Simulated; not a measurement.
# Ge3Zn3Dy3, r2SCAN: a self-consistent calculation at fixed positions

Program: an electronic-structure code (development build), plane waves with its own PAW datasets. The cell is a known structure type with other elements put in, at an estimated volume. It was generated, and needn't be a real material.

## Input

Lengths are in Å, energies in eV and positions fractional. Keys for the starting density, mixing and convergence are left out.

```yaml
crystal:
  lattice:
    - [2.344414, 4.060641, 0.0]
    - [-2.344414, 4.060641, 0.0]
    - [0.0, 0.0, 10.265877]
  atoms:
    - { symbol: Ge, position: [0.0, 0.0, 0.0] }
    - { symbol: Zn, position: [0.0, 0.0, 0.29483] }
    - { symbol: Zn, position: [0.0, 0.0, 0.70517] }
    - { symbol: Dy, position: [0.3333, 0.3334, 0.5] }
    - { symbol: Zn, position: [0.6667, 0.6666, 0.0] }
    - { symbol: Dy, position: [0.3333, 0.3334, 0.16] }
    - { symbol: Dy, position: [0.3334, 0.3333, 0.84] }
    - { symbol: Ge, position: [0.6667, 0.6666, 0.36328] }
    - { symbol: Ge, position: [0.6666, 0.6667, 0.63672] }
kpoints:
  mp_grid: { grid: [5, 5, 2], shift: [0.0, 0.0, 0.0] }
magnetization:
  spin_polarized: false
scf:
  occupations: { method: fermi_dirac }
  lower_state_search: standard
hamiltonian:
  pseudopotentials: { kind: paw }
  xc: r2scan
basis:
  ecutwfc: 500
```

## Result

- Free energy: -54730.5716 eV per cell, -6081.1746 eV per atom (its zero depends on the PAW datasets)
- Energy extrapolated to zero smearing: -54730.1063 eV per cell
- Valence electrons: 138
- k-points at the start of the run: 26
- Spin: not polarised

Electrons near each atom are the smooth valence density's integral over a sphere (radii in Å: Ge 1.40, Zn 1.40, Dy 1.40). The spheres may overlap, only waves up to 11 Å⁻¹ are summed, and the values aren't ionic charges.

| Atom | Electrons |
|---|---|
| Ge 1 | 12.90 |
| Zn 2 | 11.15 |
| Zn 3 | 11.15 |
| Dy 4 | 17.85 |
| Zn 5 | 11.30 |
| Dy 6 | 17.88 |
| Dy 7 | 17.88 |
| Ge 8 | 12.89 |
| Ge 9 | 12.89 |

Long-wave Fourier components of the smooth valence density, as its integral over the cell times exp(-iG·r), in electrons:

| h k l | d, Å | Re | Im |
|---|---|---|---|
| 0 0 1 | 10.266 | 2.40 | 0.00 |
| 0 0 2 | 5.133 | 3.77 | 0.00 |
| 0 1 0 | 4.061 | -8.06 | -11.3 |
| 1 0 0 | 4.061 | -8.04 | -11.3 |
| 1 1 0 | 4.061 | -8.02 | 11.3 |
| 0 1 1 | 3.776 | 7.57 | -5.07 |
| 0 1 -1 | 3.776 | 7.56 | -5.08 |
| 1 0 1 | 3.776 | 7.56 | -5.08 |
| 1 0 -1 | 3.776 | 7.56 | -5.06 |
| 1 1 1 | 3.776 | 7.55 | 5.07 |
| 1 1 -1 | 3.776 | 7.55 | 5.07 |
| 0 0 3 | 3.422 | 9.59 | 0.00 |
| 0 1 2 | 3.185 | -8.65 | 3.27 |
| 0 1 -2 | 3.185 | -8.67 | 3.26 |

This state isn't known to be the ground state.
